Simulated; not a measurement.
# F5GeZnPt, r2SCAN: a self-consistent calculation at fixed positions

Program: an electronic-structure code (development build), plane waves with its own PAW datasets. The cell is a crystal's, with a point defect. It was generated, and needn't be a real material.

## Input

Lengths are in Å, energies in eV and positions fractional. Keys for the starting density, mixing and convergence are left out.

```yaml
crystal:
  lattice:
    - [4.961977, -0.002105, -0.000615]
    - [-2.482811, 4.272615, 0.005831]
    - [-2.482182, 1.430981, 4.718142]
  atoms:
    - { symbol: F, position: [0.234111, 0.067983, 0.809714] }
    - { symbol: F, position: [0.89399, 0.406673, 0.777014] }
    - { symbol: F, position: [0.637893, 0.806969, 0.74207] }
    - { symbol: Ge, position: [0.774112, 0.973019, 0.206314] }
    - { symbol: F, position: [0.063288, 0.594715, 0.146834] }
    - { symbol: F, position: [0.369692, 0.279212, 0.213199] }
    - { symbol: Zn, position: [0.543629, 0.540077, 0.51752] }
    - { symbol: Pt, position: [0.050965, 0.996514, 0.01617] }
kpoints:
  mp_grid: { grid: [5, 5, 4], shift: [0.5, 0.0, 0.0] }
magnetization:
  spin_polarized: false
scf:
  occupations: { method: fermi_dirac }
  lower_state_search: "off"
hamiltonian:
  pseudopotentials: { kind: paw }
  xc: r2scan
basis:
  ecutwfc: 500
```

## Result

- Free energy: -24202.0939 eV per cell, -3025.2617 eV per atom (its zero depends on the PAW datasets)
- Energy extrapolated to zero smearing: -24202.0465 eV per cell
- Valence electrons: 79
- k-points at the start of the run: 51
- Spin: not polarised

Electrons near each atom are the smooth valence density's integral over a sphere (radii in Å: F 0.96, Ge 1.40, Zn 1.40, Pt 1.40). The spheres may overlap, only waves up to 11 Å⁻¹ are summed, and the values aren't ionic charges.

| Atom | Electrons |
|---|---|
| F 1 | 7.21 |
| F 2 | 6.76 |
| F 3 | 6.79 |
| Ge 4 | 13.69 |
| F 5 | 6.84 |
| F 6 | 6.87 |
| Zn 7 | 11.64 |
| Pt 8 | 19.61 |

Long-wave Fourier components of the smooth valence density, as its integral over the cell times exp(-iG·r), in electrons:

| h k l | d, Å | Re | Im |
|---|---|---|---|
| 0 0 1 | 4.716 | 15.7 | -4.46 |
| 1 -1 -1 | 4.109 | -4.04 | -0.93 |
| 1 0 0 | 4.106 | 8.02 | 5.11 |
| 0 1 0 | 4.086 | 11.4 | 2.01 |
| 1 -1 0 | 3.667 | 23.4 | 1.02 |
| 1 0 -1 | 3.666 | 23.9 | -4.85 |
| 0 1 1 | 3.661 | 20.4 | -7.86 |
| 1 -1 -2 | 2.732 | 7.12 | -6.23 |
| 1 0 1 | 2.730 | 21.2 | -8.76 |
| 0 1 -1 | 2.721 | 19.0 | 2.02 |
| 2 -1 -1 | 2.481 | -3.01 | -9.65 |
| 1 -2 -1 | 2.471 | 1.21 | -0.05 |
| 1 1 0 | 2.469 | 1.60 | -0.61 |
| 0 1 2 | 2.362 | -0.95 | 4.52 |

This state isn't known to be the ground state.
